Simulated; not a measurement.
# Yb2Ru4, PBE: a self-consistent calculation at fixed positions

Program: an electronic-structure code (development build), plane waves with its own PAW datasets. The cell is a known structure type with other elements put in, then strained and with its atoms displaced. It was generated, and needn't be a real material.

## Input

Lengths are in Å, energies in eV and positions fractional. Keys for the starting density, mixing and convergence are left out.

```yaml
crystal:
  lattice:
    - [-0.081332, 3.550683, 3.373863]
    - [3.741191, -0.225151, 3.517682]
    - [3.60382, 3.557131, -0.08778]
  atoms:
    - { symbol: Yb, position: [0.992133, 0.969546, 0.049324] }
    - { symbol: Yb, position: [0.263788, 0.267909, 0.274672] }
    - { symbol: Ru, position: [0.635255, 0.600055, 0.62804] }
    - { symbol: Ru, position: [0.16707, 0.671959, 0.565839] }
    - { symbol: Ru, position: [0.698804, 0.621731, 0.078439] }
    - { symbol: Ru, position: [0.610404, 0.107403, 0.661018] }
kpoints:
  mp_grid: { grid: [4, 4, 4], shift: [0.0, 0.0, 0.5] }
magnetization:
  spin_polarized: false
scf:
  occupations: { method: fermi_dirac }
  lower_state_search: "off"
hamiltonian:
  pseudopotentials: { kind: paw }
  xc: pbe
basis:
  ecutwfc: 420
```

## Result

- Free energy: -51103.7116 eV per cell, -8517.2853 eV per atom (its zero depends on the PAW datasets)
- Energy extrapolated to zero smearing: -51103.5191 eV per cell
- Valence electrons: 112
- k-points at the start of the run: 32
- Spin: not polarised

Electrons near each atom are the smooth valence density's integral over a sphere (radii in Å: Yb 1.40, Ru 1.40). The spheres may overlap, only waves up to 11 Å⁻¹ are summed, and the values aren't ionic charges.

| Atom | Electrons |
|---|---|
| Yb 1 | 22.44 |
| Yb 2 | 22.38 |
| Ru 3 | 15.65 |
| Ru 4 | 15.63 |
| Ru 5 | 15.61 |
| Ru 6 | 15.48 |

Long-wave Fourier components of the smooth valence density, as its integral over the cell times exp(-iG·r), in electrons:

| h k l | d, Å | Re | Im |
|---|---|---|---|
| 0 1 0 | 4.372 | 1.88 | 3.40 |
| 0 0 1 | 4.166 | 0.08 | -6.77 |
| 1 0 0 | 4.140 | 2.45 | -0.37 |
| 1 1 1 | 4.027 | 5.25 | 3.51 |
| 0 1 1 | 3.708 | 0.78 | 2.24 |
| 1 0 1 | 3.656 | -1.84 | -0.42 |
| 1 1 0 | 3.484 | -0.24 | 7.05 |
| 1 -1 0 | 2.683 | 29.1 | -7.73 |
| 0 1 -1 | 2.607 | 26.8 | 3.64 |
| 1 2 1 | 2.555 | 26.9 | -12.3 |
| 1 1 2 | 2.530 | 26.0 | -14.7 |
| 1 0 -1 | 2.523 | 31.5 | 18.6 |
| 2 1 1 | 2.445 | 26.3 | -6.96 |
| 0 2 1 | 2.279 | 29.6 | 22.2 |

This state isn't known to be the ground state.
